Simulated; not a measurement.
# SnLiPd2, r2SCAN: a self-consistent calculation at fixed positions

Program: an electronic-structure code (development build), plane waves with its own PAW datasets. The cell matches entry 1538716 of the Crystallography Open Database, at 0.970 times its volume per atom.

## Input

Lengths are in Å, energies in eV and positions fractional. Keys for the starting density, mixing and convergence are left out.

```yaml
crystal:
  lattice:
    - [0.0, 3.100568, 3.100568]
    - [3.100568, 0.0, 3.100568]
    - [3.100568, 3.100568, 0.0]
  atoms:
    - { symbol: Sn, position: [0.0, 0.0, 0.0] }
    - { symbol: Li, position: [0.5, 0.5, 0.5] }
    - { symbol: Pd, position: [0.25, 0.25, 0.25] }
    - { symbol: Pd, position: [0.75, 0.75, 0.75] }
kpoints:
  mp_grid: { grid: [5, 5, 5], shift: [0.0, 0.0, 0.0] }
magnetization:
  spin_polarized: false
scf:
  occupations: { method: fermi_dirac }
  lower_state_search: "off"
hamiltonian:
  pseudopotentials: { kind: paw }
  xc: r2scan
basis:
  ecutwfc: 500
```

## Result

- Free energy: -20217.8263 eV per cell, -5054.4566 eV per atom (its zero depends on the PAW datasets)
- Energy extrapolated to zero smearing: -20217.8004 eV per cell
- Valence electrons: 53
- k-points at the start of the run: 10
- Spin: not polarised

Electrons near each atom are the smooth valence density's integral over a sphere (radii in Å: Sn 1.40, Li 1.40, Pd 1.40). The spheres may overlap, only waves up to 11 Å⁻¹ are summed, and the values aren't ionic charges.

| Atom | Electrons |
|---|---|
| Sn 1 | 12.52 |
| Li 2 | 3.07 |
| Pd 3 | 17.43 |
| Pd 4 | 17.43 |

Long-wave Fourier components of the smooth valence density, as its integral over the cell times exp(-iG·r), in electrons:

| h k l | d, Å | Re | Im |
|---|---|---|---|
| 0 0 1 | 3.580 | 7.26 | 0.00 |
| 0 1 0 | 3.580 | 7.26 | 0.00 |
| 1 0 0 | 3.580 | 7.26 | 0.00 |
| 1 1 1 | 3.580 | 7.26 | 0.00 |
| 0 1 1 | 3.101 | -13.7 | 0.00 |
| 1 0 1 | 3.101 | -13.7 | 0.00 |
| 1 1 0 | 3.101 | -13.7 | 0.00 |
| 1 2 1 | 2.192 | 24.3 | 0.00 |
| 2 1 1 | 2.192 | 24.3 | 0.00 |
| 0 1 -1 | 2.192 | 24.3 | 0.00 |
| 1 0 -1 | 2.192 | 24.3 | 0.00 |
| 1 1 2 | 2.192 | 24.3 | 0.00 |
| 1 -1 0 | 2.192 | 24.3 | 0.00 |
| 1 2 2 | 1.870 | 3.30 | 0.00 |

This state isn't known to be the ground state.
